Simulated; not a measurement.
# Li3LuBi2, r2SCAN: a self-consistent calculation at fixed positions

Program: an electronic-structure code (development build), plane waves with its own PAW datasets. The cell is a known structure type with other elements put in, then strained and with its atoms displaced. It was generated, and needn't be a real material.

## Input

Lengths are in Å, energies in eV and positions fractional. Keys for the starting density, mixing and convergence are left out.

```yaml
crystal:
  lattice:
    - [2.23734, 4.074326, 0.234288]
    - [-2.4962, 4.223778, 0.198202]
    - [0.057485, 0.397778, 7.326941]
  atoms:
    - { symbol: Li, position: [0.30174, 0.359948, 0.635023] }
    - { symbol: Li, position: [0.675561, 0.666277, 0.379908] }
    - { symbol: Li, position: [0.00684, 0.958659, 0.510615] }
    - { symbol: Lu, position: [0.01106, 0.97126, 0.003182] }
    - { symbol: Bi, position: [0.292395, 0.354085, 0.248044] }
    - { symbol: Bi, position: [0.735716, 0.644778, 0.760614] }
kpoints:
  mp_grid: { grid: [5, 4, 3], shift: [0.0, 0.5, 0.5] }
magnetization:
  spin_polarized: false
scf:
  occupations: { method: fermi_dirac }
  lower_state_search: "off"
hamiltonian:
  pseudopotentials: { kind: paw }
  xc: r2scan
basis:
  ecutwfc: 500
```

## Result

- Free energy: -40184.7915 eV per cell, -6697.4653 eV per atom (its zero depends on the PAW datasets)
- Energy extrapolated to zero smearing: -40184.7897 eV per cell
- Valence electrons: 64
- k-points at the start of the run: 30
- Spin: not polarised

Electrons near each atom are the smooth valence density's integral over a sphere (radii in Å: Li 1.40, Lu 1.40, Bi 1.40). The spheres may overlap, only waves up to 11 Å⁻¹ are summed, and the values aren't ionic charges.

| Atom | Electrons |
|---|---|
| Li 1 | 2.84 |
| Li 2 | 2.72 |
| Li 3 | 2.50 |
| Lu 4 | 22.64 |
| Bi 5 | 13.04 |
| Bi 6 | 13.07 |

Long-wave Fourier components of the smooth valence density, as its integral over the cell times exp(-iG·r), in electrons:

| h k l | d, Å | Re | Im |
|---|---|---|---|
| 0 0 1 | 7.295 | 17.7 | -0.14 |
| 0 1 0 | 4.219 | 6.15 | 4.34 |
| 1 1 0 | 4.125 | 5.34 | 3.91 |
| 1 0 0 | 3.992 | 16.4 | -1.24 |
| 1 1 1 | 3.767 | 30.2 | -0.11 |
| 0 1 1 | 3.711 | 4.90 | 2.51 |
| 0 0 2 | 3.648 | 1.60 | 0.03 |
| 1 0 1 | 3.608 | 1.76 | 0.82 |
| 0 1 -1 | 3.596 | 30.3 | 3.56 |
| 1 1 -1 | 3.437 | 6.25 | 2.82 |
| 1 0 -1 | 3.404 | 32.3 | -2.22 |
| 1 1 2 | 2.890 | 32.5 | -0.49 |
| 0 1 2 | 2.810 | 23.2 | 2.65 |
| 1 0 2 | 2.790 | 16.2 | -2.24 |

This state isn't known to be the ground state.
